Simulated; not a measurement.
# Se8Cu4Ce4, r2SCAN: a self-consistent calculation at fixed positions

Program: an electronic-structure code (development build), plane waves with its own PAW datasets. The cell is strained, with displaced atoms. It was generated, and needn't be a real material.

## Input

Lengths are in Å, energies in eV and positions fractional. Keys for the starting density, mixing and convergence are left out.

```yaml
crystal:
  lattice:
    - [6.639281, -0.035637, -0.02084]
    - [-0.039685, 7.472725, -0.000209]
    - [-0.926862, 0.004661, 6.998519]
  atoms:
    - { symbol: Se, position: [0.584163, 0.254818, 0.004909] }
    - { symbol: Se, position: [0.379817, 0.783579, 0.479501] }
    - { symbol: Se, position: [0.39094, 0.702674, 0.987844] }
    - { symbol: Se, position: [0.62424, 0.204271, 0.479615] }
    - { symbol: Se, position: [0.11592, 0.413077, 0.300945] }
    - { symbol: Se, position: [0.921772, 0.920573, 0.23106] }
    - { symbol: Se, position: [0.878118, 0.615759, 0.718368] }
    - { symbol: Se, position: [0.122934, 0.108194, 0.764901] }
    - { symbol: Cu, position: [0.063992, 0.639184, 0.032894] }
    - { symbol: Cu, position: [0.928758, 0.15591, 0.431295] }
    - { symbol: Cu, position: [0.923168, 0.357091, 0.975746] }
    - { symbol: Cu, position: [0.079663, 0.827163, 0.551236] }
    - { symbol: Ce, position: [0.303068, 0.061252, 0.184896] }
    - { symbol: Ce, position: [0.734146, 0.534155, 0.314964] }
    - { symbol: Ce, position: [0.719995, 0.91563, 0.807762] }
    - { symbol: Ce, position: [0.323404, 0.449142, 0.689342] }
kpoints:
  mp_grid: { grid: [3, 3, 3], shift: [0.0, 0.0, 0.0] }
magnetization:
  spin_polarized: false
scf:
  occupations: { method: fermi_dirac, width: 0.018 }
  lower_state_search: standard
hamiltonian:
  pseudopotentials: { kind: paw }
  xc: r2scan
basis:
  ecutwfc: 500
```

## Result

- Free energy: -96727.2866 eV per cell, -6045.4554 eV per atom (its zero depends on the PAW datasets)
- Energy extrapolated to zero smearing: -96727.2603 eV per cell
- Valence electrons: 252
- k-points at the start of the run: 14
- Spin: not polarised

Electrons near each atom are the smooth valence density's integral over a sphere (radii in Å: Se 1.40, Cu 1.40, Ce 1.40). The spheres may overlap, only waves up to 11 Å⁻¹ are summed, and the values aren't ionic charges.

| Atom | Electrons |
|---|---|
| Se 1 | 15.24 |
| Se 2 | 15.34 |
| Se 3 | 15.25 |
| Se 4 | 15.38 |
| Se 5 | 15.30 |
| Se 6 | 15.29 |
| Se 7 | 15.33 |
| Se 8 | 15.15 |
| Cu 9 | 18.76 |
| Cu 10 | 19.03 |
| Cu 11 | 18.55 |
| Cu 12 | 18.87 |
| Ce 13 | 9.32 |
| Ce 14 | 9.33 |
| Ce 15 | 9.34 |
| Ce 16 | 9.29 |

Long-wave Fourier components of the smooth valence density, as its integral over the cell times exp(-iG·r), in electrons:

| h k l | d, Å | Re | Im |
|---|---|---|---|
| 0 1 0 | 7.472 | -2.36 | 0.58 |
| 0 0 1 | 6.996 | -2.40 | -5.15 |
| 1 0 0 | 6.579 | 53.6 | -2.78 |
| 1 0 -1 | 5.150 | -5.23 | 4.95 |
| 0 1 -1 | 5.107 | -18.2 | 0.67 |
| 0 1 1 | 5.107 | -39.7 | -4.28 |
| 1 -1 0 | 4.964 | -30.3 | -3.56 |
| 1 1 0 | 4.912 | 24.7 | 4.45 |
| 1 0 1 | 4.500 | -1.67 | -3.70 |
| 1 -1 -1 | 4.257 | -28.1 | -11.1 |
| 1 1 -1 | 4.224 | -28.5 | 8.01 |
| 1 -1 1 | 3.868 | -5.93 | 7.29 |
| 1 1 1 | 3.843 | -18.8 | -5.29 |
| 0 2 0 | 3.736 | -31.3 | -10.4 |

This state isn't known to be the ground state.
